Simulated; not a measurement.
# Pd2Si2LuPt2Sn2Hf2, a composed functional: a self-consistent calculation at fixed positions

Program: an electronic-structure code (development build), plane waves with its own PAW datasets. The cell is a stack of two films. It was generated, and needn't be a real material.

## Input

Lengths are in Å, energies in eV and positions fractional. Keys for the starting density, mixing and convergence are left out.

```yaml
crystal:
  lattice:
    - [4.915252, -0.025725, -0.094261]
    - [-1.765782, -3.845533, 0.038007]
    - [-0.201242, -0.010664, 11.212097]
  atoms:
    - { symbol: Pd, position: [0.864227, 0.507926, 0.255142] }
    - { symbol: Pd, position: [0.719185, 0.925363, 0.049683] }
    - { symbol: Si, position: [0.532495, 0.289814, 0.100844] }
    - { symbol: Si, position: [0.111233, 0.08257, 0.194138] }
    - { symbol: Lu, position: [0.447791, 0.77881, 0.342321] }
    - { symbol: Pt, position: [0.385837, 0.039489, 0.6149] }
    - { symbol: Pt, position: [0.005031, 0.290758, 0.934946] }
    - { symbol: Sn, position: [0.002074, 0.302604, 0.46747] }
    - { symbol: Sn, position: [0.738351, 0.66218, 0.77406] }
    - { symbol: Hf, position: [0.670807, 0.651912, 0.556416] }
    - { symbol: Hf, position: [0.344418, 0.002261, 0.849479] }
kpoints:
  mp_grid: { grid: [4, 5, 2], shift: [0.5, 0.5, 0.0] }
magnetization:
  spin_polarized: false
scf:
  occupations: { method: fermi_dirac }
  lower_state_search: "off"
hamiltonian:
  pseudopotentials: { kind: paw }
  xc:
    exchange: { pbe: { weight: 1.0, kappa: 1.119, mu: 0.2331 } }
    correlation: pbesol
basis:
  ecutwfc: 420
```

## Result

- Free energy: -98808.8213 eV per cell, -8982.6201 eV per atom (its zero depends on the PAW datasets)
- Energy extrapolated to zero smearing: -98808.7183 eV per cell
- Valence electrons: 185
- k-points at the start of the run: 20
- Spin: not polarised

Electrons near each atom are the smooth valence density's integral over a sphere (radii in Å: Pd 1.40, Si 1.40, Lu 1.40, Pt 1.40, Sn 1.40, Hf 1.40). The spheres may overlap, only waves up to 11 Å⁻¹ are summed, and the values aren't ionic charges.

| Atom | Electrons |
|---|---|
| Pd 1 | 17.68 |
| Pd 2 | 18.24 |
| Si 3 | 4.00 |
| Si 4 | 3.72 |
| Lu 5 | 23.09 |
| Pt 6 | 17.18 |
| Pt 7 | 17.49 |
| Sn 8 | 12.58 |
| Sn 9 | 12.59 |
| Hf 10 | 24.49 |
| Hf 11 | 24.05 |

Long-wave Fourier components of the smooth valence density, as its integral over the cell times exp(-iG·r), in electrons:

| h k l | d, Å | Re | Im |
|---|---|---|---|
| 0 0 1 | 11.206 | -10.1 | 9.36 |
| 0 0 2 | 5.603 | 9.16 | 18.3 |
| 1 0 0 | 4.476 | -21.8 | 19.5 |
| 1 0 -1 | 4.204 | 7.07 | 7.15 |
| 1 0 1 | 4.110 | 31.0 | -12.6 |
| 0 1 0 | 3.855 | 12.5 | 22.5 |
| 1 -1 0 | 3.795 | -8.08 | 5.04 |
| 0 0 3 | 3.735 | -2.80 | 30.1 |
| 0 1 1 | 3.648 | 30.3 | -0.17 |
| 0 1 -1 | 3.643 | 13.7 | -40.2 |
| 1 -1 -1 | 3.628 | -36.0 | -10.2 |
| 1 -1 1 | 3.562 | 19.9 | 18.4 |
| 1 0 -2 | 3.554 | -19.7 | 7.18 |
| 1 0 2 | 3.442 | 35.0 | 15.3 |

This state isn't known to be the ground state.
